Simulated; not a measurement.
# F12Ge2Na2, a composed functional: a self-consistent calculation at fixed positions

Program: an electronic-structure code (development build), plane waves with its own PAW datasets. The cell is a known structure type with other elements put in, at an estimated volume, with no exact symmetry. It was generated, and needn't be a real material.

## Input

Lengths are in Å, energies in eV and positions fractional. Keys for the starting density, mixing and convergence are left out.

```yaml
crystal:
  lattice:
    - [5.11782908, -0.13044642, -0.07921999]
    - [-0.13044642, 4.99812517, 0.02679042]
    - [-0.13280083, 0.04491042, 8.62856919]
  atoms:
    - { symbol: F, position: [0.268115, 0.330232, 0.140364] }
    - { symbol: F, position: [0.624103, 0.22446, 0.628351] }
    - { symbol: F, position: [0.770779, 0.702359, 0.148458] }
    - { symbol: F, position: [0.333426, 0.747619, 0.62551] }
    - { symbol: F, position: [0.80221, 0.668096, 0.828315] }
    - { symbol: F, position: [0.359439, 0.755792, 0.319775] }
    - { symbol: F, position: [0.237854, 0.318067, 0.841436] }
    - { symbol: F, position: [0.650183, 0.228493, 0.363058] }
    - { symbol: Ge, position: [0.024489, 0.513359, 0.999203] }
    - { symbol: Ge, position: [0.509159, 0.030949, 0.502049] }
    - { symbol: Na, position: [0.98795, 0.012204, 0.252349] }
    - { symbol: Na, position: [0.050579, 0.018458, 0.762763] }
    - { symbol: F, position: [0.802766, 0.205087, 0.997379] }
    - { symbol: F, position: [0.799801, 0.771876, 0.522185] }
    - { symbol: F, position: [0.197472, 0.796892, 0.978615] }
    - { symbol: F, position: [0.229842, 0.214989, 0.509353] }
kpoints:
  mp_grid: { grid: [4, 4, 2], shift: [0.0, 0.5, 0.0] }
magnetization:
  spin_polarized: true
scf:
  occupations: { method: cold, width: 0.0528 }
hamiltonian:
  pseudopotentials: { kind: paw }
  xc:
    exchange: { pbe: { weight: 1.0, kappa: 0.797, mu: 0.1401 } }
    correlation: { pbe: 1.0 }
basis:
  ecutwfc: 420
```

## Result

- Free energy: -21069.0976 eV per cell, -1316.8186 eV per atom (its zero depends on the PAW datasets)
- Energy extrapolated to zero smearing: -21069.0962 eV per cell
- Valence electrons: 130
- k-points at the start of the run: 16
- Spin: collinear
- Total spin moment of the cell: about 2.0 μB

Electrons near each atom are the smooth valence density's integral over a sphere (radii in Å: F 0.96, Ge 1.40, Na 1.40). The spheres may overlap, only waves up to 11 Å⁻¹ are summed, and the values aren't ionic charges. The spin moments are the program's own, from other spheres that don't overlap.

| Atom | Electrons | Spin moment, μB |
|---|---|---|
| F 1 | 6.58 | 0.17 |
| F 2 | 6.91 | 0.02 |
| F 3 | 6.57 | 0.22 |
| F 4 | 6.56 | 0.27 |
| F 5 | 6.57 | 0.23 |
| F 6 | 6.48 | 0.40 |
| F 7 | 6.62 | 0.21 |
| F 8 | 6.76 | 0.05 |
| Ge 9 | 14.20 | 0.00 |
| Ge 10 | 15.85 | 0.00 |
| Na 11 | 8.42 | 0.00 |
| Na 12 | 8.79 | 0.00 |
| F 13 | 6.64 | 0.02 |
| F 14 | 6.55 | 0.27 |
| F 15 | 6.81 | 0.01 |
| F 16 | 6.73 | 0.05 |

Long-wave Fourier components of the smooth valence density, as its integral over the cell times exp(-iG·r), in electrons:

| h k l | d, Å | Re | Im |
|---|---|---|---|
| 0 0 1 | 8.625 | -0.97 | 2.02 |
| 1 0 0 | 5.111 | 8.90 | -4.29 |
| 0 1 0 | 4.993 | 12.3 | -2.46 |
| 1 0 -1 | 4.457 | 31.0 | -6.69 |
| 1 0 1 | 4.339 | 37.8 | -0.30 |
| 0 1 1 | 4.339 | -26.4 | 3.00 |
| 0 0 2 | 4.313 | 17.4 | -2.05 |
| 0 1 -1 | 4.304 | -27.6 | 4.51 |
| 1 -1 0 | 3.667 | -4.09 | -4.21 |
| 1 1 0 | 3.483 | -9.82 | 7.88 |
| 1 -1 -1 | 3.410 | -2.96 | 2.94 |
| 1 0 -2 | 3.347 | -6.66 | -3.11 |
| 1 -1 1 | 3.340 | 8.39 | 4.05 |
| 0 1 2 | 3.279 | -3.49 | -3.02 |

This state isn't known to be the ground state.
